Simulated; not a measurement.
# N6Th3Li6, PBE: a self-consistent calculation at fixed positions

Program: an electronic-structure code (development build), plane waves with its own PAW datasets. The cell is strained, with displaced atoms. It was generated, and needn't be a real material.

## Input

Lengths are in Å, energies in eV and positions fractional. Keys for the starting density, mixing and convergence are left out.

```yaml
crystal:
  lattice:
    - [3.269203, 5.650803, 0.003589]
    - [-3.273369, 5.653208, 0.014794]
    - [-0.009715, 0.009202, 5.667763]
  atoms:
    - { symbol: "N", position: [0.354672, 0.645767, 0.250473] }
    - { symbol: "N", position: [0.991822, 0.324977, 0.276528] }
    - { symbol: "N", position: [0.665557, 0.988806, 0.276339] }
    - { symbol: "N", position: [0.678047, 0.314409, 0.703425] }
    - { symbol: "N", position: [0.031667, 0.617807, 0.75382] }
    - { symbol: "N", position: [0.313907, 0.042964, 0.745365] }
    - { symbol: Th, position: [0.993826, 0.99419, 0.9893] }
    - { symbol: Th, position: [0.366605, 0.317129, 0.020161] }
    - { symbol: Th, position: [0.685386, 0.643332, 0.963348] }
    - { symbol: Li, position: [0.331365, 0.675528, 0.6342] }
    - { symbol: Li, position: [0.001169, 0.346905, 0.662442] }
    - { symbol: Li, position: [0.671651, 0.965626, 0.602713] }
    - { symbol: Li, position: [0.674458, 0.316768, 0.372684] }
    - { symbol: Li, position: [0.04289, 0.643014, 0.3308] }
    - { symbol: Li, position: [0.331177, 0.99942, 0.394769] }
kpoints:
  mp_grid: { grid: [3, 3, 3], shift: [0.5, 0.0, 0.0] }
magnetization:
  spin_polarized: false
scf:
  occupations: { method: fermi_dirac }
  lower_state_search: "off"
hamiltonian:
  pseudopotentials: { kind: paw }
  xc: pbe
basis:
  ecutwfc: 420
```

## Result

- Free energy: -43243.7545 eV per cell, -2882.9170 eV per atom (its zero depends on the PAW datasets)
- Energy extrapolated to zero smearing: -43243.7540 eV per cell
- Valence electrons: 84
- k-points at the start of the run: 14
- Spin: not polarised

Electrons near each atom are the smooth valence density's integral over a sphere (radii in Å: N 1.02, Th 1.40, Li 1.40). The spheres may overlap, only waves up to 11 Å⁻¹ are summed, and the values aren't ionic charges.

| Atom | Electrons |
|---|---|
| N 1 | 4.71 |
| N 2 | 4.62 |
| N 3 | 4.72 |
| N 4 | 4.70 |
| N 5 | 4.73 |
| N 6 | 4.71 |
| Th 7 | 8.51 |
| Th 8 | 8.61 |
| Th 9 | 8.54 |
| Li 10 | 2.99 |
| Li 11 | 3.58 |
| Li 12 | 3.34 |
| Li 13 | 3.51 |
| Li 14 | 3.08 |
| Li 15 | 3.14 |

Long-wave Fourier components of the smooth valence density, as its integral over the cell times exp(-iG·r), in electrons:

| h k l | d, Å | Re | Im |
|---|---|---|---|
| 0 0 1 | 5.668 | 12.0 | 1.27 |
| 0 1 0 | 5.664 | -1.58 | -3.03 |
| 1 0 0 | 5.661 | -0.24 | 0.72 |
| 1 1 0 | 5.652 | -0.20 | 0.81 |
| 0 1 1 | 4.016 | -1.02 | 0.47 |
| 1 1 1 | 4.009 | 2.82 | -0.60 |
| 1 0 -1 | 4.008 | 1.21 | -1.96 |
| 1 0 1 | 4.003 | 0.65 | 1.31 |
| 0 1 -1 | 3.997 | -1.06 | 1.49 |
| 1 1 -1 | 3.996 | -2.16 | 2.78 |
| 1 -1 0 | 3.271 | -4.17 | -0.09 |
| 1 2 0 | 3.266 | -4.07 | 0.14 |
| 2 1 0 | 3.264 | -2.48 | -0.97 |
| 1 -1 -1 | 2.837 | 4.61 | -2.38 |

This state isn't known to be the ground state.
